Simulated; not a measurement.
# CH4, r2SCAN: a self-consistent calculation at fixed positions

Program: an electronic-structure code (development build), plane waves with its own PAW datasets. The system is an isolated atom, molecule or cluster in a periodic box.

## Input

Lengths are in Å, energies in eV and positions fractional. Keys for the starting density, mixing and convergence are left out.

```yaml
crystal:
  lattice:
    - [13.362247, 0.0, 0.0]
    - [0.0, 13.233544, 0.0]
    - [0.0, 0.0, 13.30244]
  atoms:
    - { symbol: C, position: [0.491383725, 0.480333885, 0.488582788] }
    - { symbol: H, position: [0.519452555, 0.556837491, 0.502752898] }
    - { symbol: H, position: [0.438894026, 0.490160194, 0.440867272] }
    - { symbol: H, position: [0.561105974, 0.45462924, 0.46059155] }
    - { symbol: H, position: [0.483681069, 0.443162509, 0.559132728] }
kpoints:
  mp_grid: { grid: [1, 1, 1], shift: [0.0, 0.0, 0.0] }
magnetization:
  spin_polarized: false
scf:
  occupations: { method: fermi_dirac, width: 0.0266 }
  lower_state_search: "off"
hamiltonian:
  pseudopotentials: { kind: paw }
  xc: r2scan
basis:
  ecutwfc: 500
```

## Result

- Free energy: -316.0049 eV per cell, -63.2010 eV per atom (its zero depends on the PAW datasets)
- Energy extrapolated to zero smearing: -316.0049 eV per cell
- Valence electrons: 8
- k-points at the start of the run: 1
- Spin: not polarised

Electrons near each atom are the smooth valence density's integral over a sphere (radii in Å: C 1.06, H 0.66). The spheres may overlap, only waves up to 11 Å⁻¹ are summed, and the values aren't ionic charges.

| Atom | Electrons |
|---|---|
| C 1 | 4.82 |
| H 2 | 0.87 |
| H 3 | 1.06 |
| H 4 | 0.92 |
| H 5 | 0.90 |

Long-wave Fourier components of the smooth valence density, as its integral over the cell times exp(-iG·r), in electrons:

| h k l | d, Å | Re | Im |
|---|---|---|---|
| 1 0 0 | 13.362 | -7.66 | -0.20 |
| 0 0 1 | 13.302 | -7.64 | -0.50 |
| 0 1 0 | 13.233 | -7.61 | -0.82 |
| 1 0 1 | 9.427 | 7.30 | 0.63 |
| 1 0 -1 | 9.427 | 7.33 | -0.27 |
| 1 1 0 | 9.403 | 7.26 | 0.99 |
| 1 -1 0 | 9.403 | 7.31 | -0.57 |
| 0 1 1 | 9.382 | 7.25 | 1.26 |
| 0 1 -1 | 9.382 | 7.29 | 0.27 |
| 1 1 1 | 7.678 | -6.90 | -1.39 |
| 1 1 -1 | 7.678 | -6.98 | -0.44 |
| 1 -1 1 | 7.678 | -6.98 | 0.12 |
| 1 -1 -1 | 7.678 | -6.99 | 0.97 |
| 2 0 0 | 6.681 | 6.72 | 0.37 |

This state isn't known to be the ground state.
